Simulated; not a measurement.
# Te2Ni2, PBE: a self-consistent calculation at fixed positions

Program: an electronic-structure code (development build), plane waves with its own PAW datasets. The cell matches entry 1537891 of the Crystallography Open Database, at 1.006 times its volume per atom.

## Input

Lengths are in Å, energies in eV and positions fractional. Keys for the starting density, mixing and convergence are left out.

```yaml
crystal:
  lattice:
    - [1.98119, 3.431522, 0.0]
    - [-1.98119, 3.431522, 0.0]
    - [0.0, 0.0, 5.369001]
  atoms:
    - { symbol: Te, position: [0.3333, 0.3334, 0.25] }
    - { symbol: Te, position: [0.6666, 0.6667, 0.75] }
    - { symbol: Ni, position: [0.0, 0.0, 0.0] }
    - { symbol: Ni, position: [0.0, 0.0, 0.5] }
kpoints:
  mp_grid: { grid: [5, 5, 4], shift: [0.0, 0.0, 0.0] }
magnetization:
  spin_polarized: false
scf:
  occupations: { method: fermi_dirac }
  lower_state_search: "off"
hamiltonian:
  pseudopotentials: { kind: paw }
  xc: pbe
basis:
  ecutwfc: 420
```

## Result

- Free energy: -25640.0729 eV per cell, -6410.0182 eV per atom (its zero depends on the PAW datasets)
- Energy extrapolated to zero smearing: -25640.0328 eV per cell
- Valence electrons: 68
- k-points at the start of the run: 27
- Spin: not polarised

Electrons near each atom are the smooth valence density's integral over a sphere (radii in Å: Te 1.40, Ni 1.38). The spheres may overlap, only waves up to 11 Å⁻¹ are summed, and the values aren't ionic charges.

| Atom | Electrons |
|---|---|
| Te 1 | 14.19 |
| Te 2 | 14.19 |
| Ni 3 | 17.76 |
| Ni 4 | 17.76 |

Long-wave Fourier components of the smooth valence density, as its integral over the cell times exp(-iG·r), in electrons:

| h k l | d, Å | Re | Im |
|---|---|---|---|
| 1 1 0 | 3.432 | 18.5 | 0.00 |
| 1 0 0 | 3.432 | 18.5 | 0.00 |
| 0 1 0 | 3.432 | 18.5 | 0.00 |
| 1 1 1 | 2.891 | 15.7 | 0.00 |
| 1 1 -1 | 2.891 | -15.7 | 0.00 |
| 1 0 1 | 2.891 | -15.7 | 0.00 |
| 1 0 -1 | 2.891 | 15.7 | 0.00 |
| 0 1 1 | 2.891 | -15.7 | 0.00 |
| 0 1 -1 | 2.891 | 15.7 | 0.00 |
| 0 0 2 | 2.684 | 8.89 | 0.00 |
| 1 1 2 | 2.114 | 28.3 | 0.00 |
| 1 1 -2 | 2.114 | 28.3 | 0.00 |
| 0 1 2 | 2.114 | 28.3 | 0.00 |
| 0 1 -2 | 2.114 | 28.3 | 0.00 |

This state isn't known to be the ground state.
